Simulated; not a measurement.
# Te2Cd2, PBE: a self-consistent calculation at fixed positions

Program: an electronic-structure code (development build), plane waves with its own PAW datasets. The cell is a known structure type with other elements put in, then strained and with its atoms displaced. It was generated, and needn't be a real material.

## Input

Lengths are in Å, energies in eV and positions fractional. Keys for the starting density, mixing and convergence are left out.

```yaml
crystal:
  lattice:
    - [4.160336, 0.011607, 0.020012]
    - [-2.070116, 3.590968, -0.009786]
    - [0.033352, 0.000423, 6.908508]
  atoms:
    - { symbol: Te, position: [0.325967, 0.692064, 0.272375] }
    - { symbol: Te, position: [0.603873, 0.273853, 0.757423] }
    - { symbol: Cd, position: [0.948568, 0.002639, 0.99883] }
    - { symbol: Cd, position: [0.99705, 0.967626, 0.500428] }
kpoints:
  mp_grid: { grid: [5, 5, 3], shift: [0.5, 0.0, 0.0] }
magnetization:
  spin_polarized: false
scf:
  occupations: { method: fermi_dirac }
  lower_state_search: "off"
hamiltonian:
  pseudopotentials: { kind: paw }
  xc: pbe
basis:
  ecutwfc: 420
```

## Result

- Free energy: -30469.3885 eV per cell, -7617.3471 eV per atom (its zero depends on the PAW datasets)
- Energy extrapolated to zero smearing: -30469.3734 eV per cell
- Valence electrons: 72
- k-points at the start of the run: 38
- Spin: not polarised

Electrons near each atom are the smooth valence density's integral over a sphere (radii in Å: Te 1.40, Cd 1.40). The spheres may overlap, only waves up to 11 Å⁻¹ are summed, and the values aren't ionic charges.

| Atom | Electrons |
|---|---|
| Te 1 | 14.20 |
| Te 2 | 14.19 |
| Cd 3 | 18.69 |
| Cd 4 | 18.77 |

Long-wave Fourier components of the smooth valence density, as its integral over the cell times exp(-iG·r), in electrons:

| h k l | d, Å | Re | Im |
|---|---|---|---|
| 0 0 1 | 6.908 | -1.33 | 0.31 |
| 1 0 0 | 3.610 | 15.5 | 1.97 |
| 0 1 0 | 3.597 | 24.1 | 2.18 |
| 1 -1 0 | 3.593 | 16.3 | 0.81 |
| 0 0 2 | 3.454 | 8.62 | 4.07 |
| 1 0 1 | 3.211 | -15.3 | 2.48 |
| 1 -1 1 | 3.198 | 16.1 | 7.72 |
| 0 1 1 | 3.190 | 19.6 | -2.67 |
| 0 1 -1 | 3.190 | -18.2 | -6.97 |
| 1 0 -1 | 3.188 | 14.3 | 8.92 |
| 1 -1 -1 | 3.177 | -15.8 | 3.88 |
| 1 0 2 | 2.506 | 33.9 | 4.41 |
| 1 -1 2 | 2.500 | 30.2 | 1.29 |
| 0 1 2 | 2.491 | 25.6 | 2.08 |

This state isn't known to be the ground state.
